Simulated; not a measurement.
# NiMg15S16, PBEsol +U: a self-consistent calculation at fixed positions

Program: an electronic-structure code (development build), plane waves with its own PAW datasets. The cell is a crystal's, with a point defect. It was generated, and needn't be a real material.

## Input

Lengths are in Å, energies in eV and positions fractional. Keys for the starting density, mixing and convergence are left out.

```yaml
crystal:
  lattice:
    - [-5.24421513, 5.24421513, 5.24421513]
    - [5.24421513, -5.24421513, 5.24421513]
    - [5.24421513, 5.24421513, -5.24421513]
  atoms:
    - { symbol: Ni, position: [0.0, 0.0, 0.0], spin: 2.0 }
    - { symbol: Mg, position: [0.0, 0.25, 0.75] }
    - { symbol: Mg, position: [0.0, 0.5, 0.5] }
    - { symbol: Mg, position: [0.0, 0.75, 0.25] }
    - { symbol: Mg, position: [0.25, 0.0, 0.75] }
    - { symbol: Mg, position: [0.25, 0.25, 0.5] }
    - { symbol: Mg, position: [0.25, 0.5, 0.25] }
    - { symbol: Mg, position: [0.25, 0.75, 0.0] }
    - { symbol: Mg, position: [0.5, 0.0, 0.5] }
    - { symbol: Mg, position: [0.5, 0.25, 0.25] }
    - { symbol: Mg, position: [0.5, 0.5, 0.0] }
    - { symbol: Mg, position: [0.5, 0.75, 0.75] }
    - { symbol: Mg, position: [0.75, 0.0, 0.25] }
    - { symbol: Mg, position: [0.75, 0.25, 0.0] }
    - { symbol: Mg, position: [0.75, 0.5, 0.75] }
    - { symbol: Mg, position: [0.75, 0.75, 0.5] }
    - { symbol: S, position: [0.5, 0.5, 0.5] }
    - { symbol: S, position: [0.5, 0.75, 0.25] }
    - { symbol: S, position: [0.5, 0.0, 0.0] }
    - { symbol: S, position: [0.5, 0.25, 0.75] }
    - { symbol: S, position: [0.75, 0.5, 0.25] }
    - { symbol: S, position: [0.75, 0.75, 0.0] }
    - { symbol: S, position: [0.75, 0.0, 0.75] }
    - { symbol: S, position: [0.75, 0.25, 0.5] }
    - { symbol: S, position: [0.0, 0.5, 0.0] }
    - { symbol: S, position: [0.0, 0.75, 0.75] }
    - { symbol: S, position: [0.0, 0.0, 0.5] }
    - { symbol: S, position: [0.0, 0.25, 0.25] }
    - { symbol: S, position: [0.25, 0.5, 0.75] }
    - { symbol: S, position: [0.25, 0.75, 0.5] }
    - { symbol: S, position: [0.25, 0.0, 0.25] }
    - { symbol: S, position: [0.25, 0.25, 0.0] }
kpoints:
  mp_grid: { grid: [3, 3, 3], shift: [0.0, 0.0, 0.0] }
magnetization:
  spin_polarized: true
scf:
  occupations: { method: gaussian, width: 0.0448 }
hamiltonian:
  pseudopotentials: { kind: paw }
  xc: pbesol
  hubbard:
    projectors: all-electron-ortho-atomic
    sites: [{ species: Ni, l: d, u_eff: 3.62 }]
basis:
  ecutwfc: 420
```

## Result

- Free energy: -48686.9521 eV per cell, -1521.4673 eV per atom (its zero depends on the PAW datasets)
- Energy extrapolated to zero smearing: -48686.9521 eV per cell
- Valence electrons: 264
- k-points at the start of the run: 4
- Spin: collinear

Electrons near each atom are the smooth valence density's integral over a sphere (radii in Å: Ni 1.38, Mg 1.40, S 1.32). The spheres may overlap, only waves up to 11 Å⁻¹ are summed, and the values aren't ionic charges. The spin moments are the program's own, from other spheres that don't overlap.

| Atom | Electrons | Spin moment, μB |
|---|---|---|
| Ni 1 | 17.01 | 1.50 |
| Mg 2 | 8.98 | 0.00 |
| Mg 3 | 8.97 | 0.01 |
| Mg 4 | 8.98 | 0.00 |
| Mg 5 | 8.98 | 0.00 |
| Mg 6 | 8.98 | 0.00 |
| Mg 7 | 8.98 | 0.00 |
| Mg 8 | 8.98 | 0.00 |
| Mg 9 | 8.97 | 0.01 |
| Mg 10 | 8.98 | 0.00 |
| Mg 11 | 8.97 | 0.01 |
| Mg 12 | 8.98 | 0.00 |
| Mg 13 | 8.98 | 0.00 |
| Mg 14 | 8.98 | 0.00 |
| Mg 15 | 8.98 | 0.00 |
| Mg 16 | 8.98 | 0.00 |
| S 17 | 5.43 | 0.00 |
| S 18 | 5.43 | 0.01 |
| S 19 | 5.43 | 0.00 |
| S 20 | 5.43 | 0.01 |
| S 21 | 5.43 | 0.01 |
| S 22 | 5.39 | 0.05 |
| S 23 | 5.39 | 0.05 |
| S 24 | 5.43 | 0.01 |
| S 25 | 5.43 | 0.00 |
| S 26 | 5.39 | 0.05 |
| S 27 | 5.43 | 0.00 |
| S 28 | 5.39 | 0.05 |
| S 29 | 5.43 | 0.01 |
| S 30 | 5.43 | 0.01 |
| S 31 | 5.39 | 0.05 |
| S 32 | 5.39 | 0.05 |

Eigenvalues of the Hubbard occupation matrices (spin up; spin down):

- Ni 1 3d: 0.99 0.99 1.00 1.00 1.00; 0.27 0.27 0.99 0.99 0.99

Long-wave Fourier components of the smooth valence density, as its integral over the cell times exp(-iG·r), in electrons:

| h k l | d, Å | Re | Im |
|---|---|---|---|
| 0 0 1 | 7.416 | 7.80 | 0.00 |
| 0 1 0 | 7.416 | 7.80 | 0.00 |
| 0 1 -1 | 7.416 | 7.80 | 0.00 |
| 1 0 0 | 7.416 | 7.80 | 0.00 |
| 1 0 -1 | 7.416 | 7.80 | 0.00 |
| 1 -1 0 | 7.416 | 7.80 | 0.00 |
| 1 1 -1 | 5.244 | 7.50 | 0.00 |
| 1 -1 1 | 5.244 | 7.50 | 0.00 |
| 1 -1 -1 | 5.244 | 7.50 | 0.00 |
| 0 1 1 | 4.282 | 7.28 | 0.00 |
| 0 1 -2 | 4.282 | 7.28 | 0.00 |
| 0 2 -1 | 4.282 | 7.28 | 0.00 |
| 1 0 1 | 4.282 | 7.28 | 0.00 |
| 1 0 -2 | 4.282 | 7.28 | 0.00 |

This state isn't known to be the ground state.
